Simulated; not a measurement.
# Sn4Mg7F, a composed functional: a self-consistent calculation at fixed positions

Program: an electronic-structure code (development build), plane waves with its own PAW datasets. The cell is a crystal's, with a point defect. It was generated, and needn't be a real material.

## Input

Lengths are in Å, energies in eV and positions fractional. Keys for the starting density, mixing and convergence are left out.

```yaml
crystal:
  lattice:
    - [-6.920591, 3.31748, 3.422281]
    - [3.406084, -0.089435, 3.403292]
    - [3.425623, 3.35711, -0.108975]
  atoms:
    - { symbol: Sn, position: [0.005947, 0.005, 0.009859] }
    - { symbol: Sn, position: [0.496144, 0.521775, 0.474395] }
    - { symbol: Sn, position: [0.126423, 0.35629, 0.394667] }
    - { symbol: Sn, position: [0.625703, 0.870576, 0.884901] }
    - { symbol: Mg, position: [0.311508, 0.922819, 0.933947] }
    - { symbol: Mg, position: [0.807915, 0.43736, 0.423288] }
    - { symbol: Mg, position: [0.060723, 0.702794, 0.689886] }
    - { symbol: Mg, position: [0.56597, 0.181897, 0.182255] }
    - { symbol: Mg, position: [0.320005, 0.936572, 0.431205] }
    - { symbol: Mg, position: [0.807834, 0.419516, 0.943171] }
    - { symbol: Mg, position: [0.302093, 0.409667, 0.930832] }
    - { symbol: F, position: [0.816056, 0.922475, 0.438059] }
kpoints:
  mp_grid: { grid: [3, 4, 5], shift: [0.5, 0.5, 0.0] }
magnetization:
  spin_polarized: false
scf:
  occupations: { method: fermi_dirac }
  lower_state_search: "off"
hamiltonian:
  pseudopotentials: { kind: paw }
  xc: { exchange: { pbe: 0.57, rpw86: 0.43 }, correlation: pbe }
total_charge: -2
basis:
  ecutwfc: 420
```

## Result

- Free energy: -38439.5899 eV per cell, -3203.2992 eV per atom (its zero depends on the PAW datasets)
- Energy extrapolated to zero smearing: -38439.5164 eV per cell
- Valence electrons: 135
- k-points at the start of the run: 30
- Spin: not polarised

Electrons near each atom are the smooth valence density's integral over a sphere (radii in Å: Sn 1.40, Mg 1.40, F 0.96). The spheres may overlap, only waves up to 11 Å⁻¹ are summed, and the values aren't ionic charges.

| Atom | Electrons |
|---|---|
| Sn 1 | 12.86 |
| Sn 2 | 12.88 |
| Sn 3 | 12.89 |
| Sn 4 | 12.85 |
| Mg 5 | 10.12 |
| Mg 6 | 9.81 |
| Mg 7 | 9.93 |
| Mg 8 | 9.98 |
| Mg 9 | 10.05 |
| Mg 10 | 9.81 |
| Mg 11 | 10.11 |
| F 12 | 6.78 |

Long-wave Fourier components of the smooth valence density, as its integral over the cell times exp(-iG·r), in electrons:

| h k l | d, Å | Re | Im |
|---|---|---|---|
| 1 0 0 | 7.830 | -1.12 | -2.96 |
| 0 1 0 | 4.167 | 0.39 | -0.80 |
| 0 0 1 | 4.124 | 2.41 | -1.54 |
| 1 -1 -1 | 4.090 | 0.30 | 0.41 |
| 1 0 -1 | 4.016 | -3.43 | -1.96 |
| 1 -1 0 | 3.986 | -2.34 | -2.91 |
| 2 0 0 | 3.915 | -2.35 | 0.04 |
| 0 1 1 | 3.848 | 0.06 | -2.76 |
| 2 -1 -1 | 3.438 | -1.75 | 2.13 |
| 1 1 0 | 3.432 | 0.04 | -4.85 |
| 1 0 1 | 3.367 | 1.72 | 4.52 |
| 2 0 -1 | 3.197 | -3.26 | 1.12 |
| 2 -1 0 | 3.148 | 3.57 | -4.84 |
| 1 1 1 | 3.044 | -2.01 | 0.84 |

This state isn't known to be the ground state.
